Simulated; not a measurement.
# Pb2Pd4, a composed functional: a self-consistent calculation at fixed positions

Program: an electronic-structure code (development build), plane waves with its own PAW datasets. The cell is a known structure type with other elements put in, then strained and with its atoms displaced. It was generated, and needn't be a real material.

## Input

Lengths are in Å, energies in eV and positions fractional. Keys for the starting density, mixing and convergence are left out.

```yaml
crystal:
  lattice:
    - [0.014809, 3.841053, 3.838709]
    - [3.798993, 0.024028, 3.82949]
    - [3.803257, 3.836098, 0.019764]
  atoms:
    - { symbol: Pb, position: [0.063014, 0.934942, 0.960378] }
    - { symbol: Pb, position: [0.271713, 0.2318, 0.25432] }
    - { symbol: Pd, position: [0.580921, 0.668724, 0.605185] }
    - { symbol: Pd, position: [0.105418, 0.655284, 0.625227] }
    - { symbol: Pd, position: [0.583345, 0.575835, 0.152127] }
    - { symbol: Pd, position: [0.658456, 0.102411, 0.59804] }
kpoints:
  mp_grid: { grid: [4, 4, 4], shift: [0.0, 0.0, 0.0] }
magnetization:
  spin_polarized: false
scf:
  occupations: { method: tetrahedron }
  lower_state_search: "off"
hamiltonian:
  pseudopotentials: { kind: paw }
  xc: { exchange: { rpw86: 0.21, slater: 0.79 }, correlation: lda }
basis:
  ecutwfc: 420
```

## Result

- Free energy: -50975.0318 eV per cell, -8495.8386 eV per atom (its zero depends on the PAW datasets)
- Valence electrons: 100
- k-points at the start of the run: 36
- Spin: not polarised

Electrons near each atom are the smooth valence density's integral over a sphere (radii in Å: Pb 1.40, Pd 1.40). The spheres may overlap, only waves up to 11 Å⁻¹ are summed, and the values aren't ionic charges.

| Atom | Electrons |
|---|---|
| Pb 1 | 12.11 |
| Pb 2 | 12.05 |
| Pd 3 | 17.47 |
| Pd 4 | 17.48 |
| Pd 5 | 17.42 |
| Pd 6 | 17.47 |

Long-wave Fourier components of the smooth valence density, as the integral over the cell of the density times exp(-iG·r), in electrons:

| h k l | d, Å | Re | Im |
|---|---|---|---|
| 1 1 1 | 4.427 | -6.50 | -10.2 |
| 1 0 0 | 4.404 | -13.8 | 3.73 |
| 0 0 1 | 4.397 | -15.7 | 8.16 |
| 0 1 0 | 4.391 | -6.13 | 16.7 |
| 1 0 1 | 3.826 | 1.92 | 1.09 |
| 1 1 0 | 3.824 | 9.29 | 2.43 |
| 0 1 1 | 3.794 | -12.6 | 4.41 |
| 2 1 1 | 2.715 | 11.7 | -1.46 |
| 1 1 2 | 2.701 | 12.6 | -0.26 |
| 1 2 1 | 2.697 | 9.26 | 7.75 |
| 0 1 -1 | 2.695 | 13.2 | -8.77 |
| 1 0 -1 | 2.690 | 12.0 | -12.7 |
| 1 -1 0 | 2.687 | 10.5 | -0.88 |
| 2 1 2 | 2.314 | 21.5 | -9.59 |

This state isn't known to be the ground state.
